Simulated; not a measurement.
# Cs2TeBr6, a composed functional: a self-consistent calculation at fixed positions

Program: an electronic-structure code (development build), plane waves with its own PAW datasets. The cell is a known structure type with other elements put in, at an estimated volume. It was generated, and needn't be a real material.

## Input

Lengths are in Å, energies in eV and positions fractional. Keys for the starting density, mixing and convergence are left out.

```yaml
crystal:
  lattice:
    - [0.0, 5.291198, 5.291198]
    - [5.291198, 0.0, 5.291198]
    - [5.291198, 5.291198, 0.0]
  atoms:
    - { symbol: Cs, position: [0.25, 0.25, 0.25] }
    - { symbol: Cs, position: [0.75, 0.75, 0.75] }
    - { symbol: Te, position: [0.0, 0.0, 0.0] }
    - { symbol: Br, position: [0.76, 0.24, 0.24] }
    - { symbol: Br, position: [0.24, 0.76, 0.24] }
    - { symbol: Br, position: [0.24, 0.76, 0.76] }
    - { symbol: Br, position: [0.76, 0.24, 0.76] }
    - { symbol: Br, position: [0.24, 0.24, 0.76] }
    - { symbol: Br, position: [0.76, 0.76, 0.24] }
kpoints:
  mp_grid: { grid: [3, 3, 3], shift: [0.0, 0.0, 0.0] }
magnetization:
  spin_polarized: false
scf:
  occupations: { method: fermi_dirac }
  lower_state_search: "off"
hamiltonian:
  pseudopotentials: { kind: paw }
  xc: { exchange: { slater: 0.67, rpw86: 0.33 }, correlation: pbe }
basis:
  ecutwfc: 420
```

## Result

- Free energy: -34183.6846 eV per cell, -3798.1872 eV per atom (its zero depends on the PAW datasets)
- Energy extrapolated to zero smearing: -34183.6846 eV per cell
- Valence electrons: 76
- k-points at the start of the run: 4
- Spin: not polarised

Electrons near each atom are the smooth valence density's integral over a sphere (radii in Å: Cs 1.40, Te 1.40, Br 1.40). The spheres may overlap, only waves up to 11 Å⁻¹ are summed, and the values aren't ionic charges.

| Atom | Electrons |
|---|---|
| Cs 1 | 6.66 |
| Cs 2 | 6.66 |
| Te 3 | 14.20 |
| Br 4 | 6.10 |
| Br 5 | 6.10 |
| Br 6 | 6.10 |
| Br 7 | 6.10 |
| Br 8 | 6.10 |
| Br 9 | 6.10 |

Long-wave Fourier components of the smooth valence density, as its integral over the cell times exp(-iG·r), in electrons:

| h k l | d, Å | Re | Im |
|---|---|---|---|
| 0 0 1 | 6.110 | 15.7 | 0.00 |
| 0 1 0 | 6.110 | 15.7 | 0.00 |
| 1 0 0 | 6.110 | 15.7 | 0.00 |
| 1 1 1 | 6.110 | 15.7 | 0.00 |
| 0 1 1 | 5.291 | 11.4 | 0.00 |
| 1 0 1 | 5.291 | 11.4 | 0.00 |
| 1 1 0 | 5.291 | 11.4 | 0.00 |
| 1 2 1 | 3.741 | 11.5 | 0.00 |
| 2 1 1 | 3.741 | 11.5 | 0.00 |
| 0 1 -1 | 3.741 | 11.5 | 0.00 |
| 1 0 -1 | 3.741 | 11.5 | 0.00 |
| 1 1 2 | 3.741 | 11.5 | 0.00 |
| 1 -1 0 | 3.741 | 11.5 | 0.00 |
| 0 1 2 | 3.191 | 9.28 | 0.00 |

This state isn't known to be the ground state.
